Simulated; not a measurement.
# EuRh, PBE: a self-consistent calculation at fixed positions

Program: an electronic-structure code (development build), plane waves with its own PAW datasets. The cell is a known structure type with other elements put in, then strained and with its atoms displaced. It was generated, and needn't be a real material.

## Input

Lengths are in Å, energies in eV and positions fractional. Keys for the starting density, mixing and convergence are left out.

```yaml
crystal:
  lattice:
    - [0.005886, 2.626913, 2.640192]
    - [2.631619, 0.014427, 2.63165]
    - [2.654482, 2.641235, -0.008436]
  atoms:
    - { symbol: Eu, position: [0.983211, 0.014971, 0.006307] }
    - { symbol: Rh, position: [0.49866, 0.500666, 0.516373] }
kpoints:
  mp_grid: { grid: [6, 6, 6], shift: [0.5, 0.5, 0.5] }
magnetization:
  spin_polarized: false
scf:
  occupations: { method: fermi_dirac }
  lower_state_search: "off"
hamiltonian:
  pseudopotentials: { kind: paw }
  xc: pbe
basis:
  ecutwfc: 420
```

## Result

- Free energy: -15163.2564 eV per cell, -7581.6282 eV per atom (its zero depends on the PAW datasets)
- Energy extrapolated to zero smearing: -15162.9190 eV per cell
- Valence electrons: 34
- k-points at the start of the run: 108
- Spin: not polarised

Electrons near each atom are the smooth valence density's integral over a sphere (radii in Å: Eu 1.40, Rh 1.40). The spheres may overlap, only waves up to 11 Å⁻¹ are summed, and the values aren't ionic charges.

| Atom | Electrons |
|---|---|
| Eu 1 | 15.29 |
| Rh 2 | 16.63 |

Long-wave Fourier components of the smooth valence density, as its integral over the cell times exp(-iG·r), in electrons:

| h k l | d, Å | Re | Im |
|---|---|---|---|
| 0 0 1 | 3.061 | -1.09 | 0.74 |
| 1 1 1 | 3.048 | -1.09 | 0.80 |
| 1 0 0 | 3.039 | -1.19 | 0.94 |
| 0 1 0 | 3.026 | -1.18 | -0.87 |
| 1 1 0 | 2.640 | 18.0 | 0.14 |
| 0 1 1 | 2.640 | 17.9 | -2.15 |
| 1 0 1 | 2.627 | 17.8 | -0.34 |
| 1 0 -1 | 1.873 | 11.1 | 1.41 |
| 1 1 2 | 1.872 | 11.0 | -1.55 |
| 2 1 1 | 1.862 | 11.0 | -0.14 |
| 0 1 -1 | 1.862 | 11.0 | 0.31 |
| 1 2 1 | 1.861 | 11.0 | -1.23 |
| 1 -1 0 | 1.852 | 10.8 | 1.07 |
| 0 1 2 | 1.599 | -0.63 | 0.28 |

This state isn't known to be the ground state.
